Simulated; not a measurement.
# Ca3Li3Pb3, r2SCAN: a self-consistent calculation at fixed positions

Program: an electronic-structure code (development build), plane waves with its own PAW datasets. The cell is strained, with displaced atoms. It was generated, and needn't be a real material.

## Input

Lengths are in Å, energies in eV and positions fractional. Keys for the starting density, mixing and convergence are left out.

```yaml
crystal:
  lattice:
    - [2.459216, 4.236585, -0.034842]
    - [-2.432792, 4.221329, -0.048375]
    - [0.03015, -0.107037, 11.249555]
  atoms:
    - { symbol: Ca, position: [0.021334, 0.999893, 0.34348] }
    - { symbol: Ca, position: [0.991918, 0.904376, 0.672134] }
    - { symbol: Ca, position: [0.018424, 0.942514, 0.013487] }
    - { symbol: Li, position: [0.692019, 0.637773, 0.20836] }
    - { symbol: Li, position: [0.688542, 0.652422, 0.796139] }
    - { symbol: Li, position: [0.324686, 0.314563, 0.496986] }
    - { symbol: Pb, position: [0.29964, 0.406711, 0.129417] }
    - { symbol: Pb, position: [0.274175, 0.318194, 0.85348] }
    - { symbol: Pb, position: [0.673301, 0.691381, 0.486682] }
kpoints:
  mp_grid: { grid: [4, 4, 2], shift: [0.0, 0.5, 0.5] }
magnetization:
  spin_polarized: false
scf:
  occupations: { method: fermi_dirac }
  lower_state_search: "off"
hamiltonian:
  pseudopotentials: { kind: paw }
  xc: r2scan
basis:
  ecutwfc: 500
```

## Result

- Free energy: -41846.7395 eV per cell, -4649.6377 eV per atom (its zero depends on the PAW datasets)
- Energy extrapolated to zero smearing: -41846.6943 eV per cell
- Valence electrons: 81
- k-points at the start of the run: 16
- Spin: not polarised

Electrons near each atom are the smooth valence density's integral over a sphere (radii in Å: Ca 1.40, Li 1.40, Pb 1.40). The spheres may overlap, only waves up to 11 Å⁻¹ are summed, and the values aren't ionic charges.

| Atom | Electrons |
|---|---|
| Ca 1 | 8.39 |
| Ca 2 | 8.39 |
| Ca 3 | 8.52 |
| Li 4 | 2.67 |
| Li 5 | 2.71 |
| Li 6 | 2.71 |
| Pb 7 | 12.23 |
| Pb 8 | 12.19 |
| Pb 9 | 12.24 |

Long-wave Fourier components of the smooth valence density, as its integral over the cell times exp(-iG·r), in electrons:

| h k l | d, Å | Re | Im |
|---|---|---|---|
| 0 0 1 | 11.248 | 2.38 | -0.59 |
| 0 0 2 | 5.624 | 6.35 | 1.14 |
| 1 0 0 | 4.246 | 9.17 | -9.77 |
| 1 1 0 | 4.228 | -2.02 | 10.5 |
| 0 1 0 | 4.223 | -0.26 | 2.74 |
| 1 1 -1 | 3.983 | 3.23 | 19.9 |
| 1 0 -1 | 3.979 | 1.44 | -19.3 |
| 0 1 -1 | 3.972 | -4.92 | -16.3 |
| 1 0 1 | 3.966 | 2.45 | -16.9 |
| 0 1 1 | 3.935 | -3.83 | -12.5 |
| 1 1 1 | 3.933 | -1.56 | 8.85 |
| 0 0 3 | 3.749 | -10.7 | -8.44 |
| 1 1 -2 | 3.412 | -11.1 | 1.14 |
| 0 1 -2 | 3.401 | -4.56 | 2.28 |

This state isn't known to be the ground state.
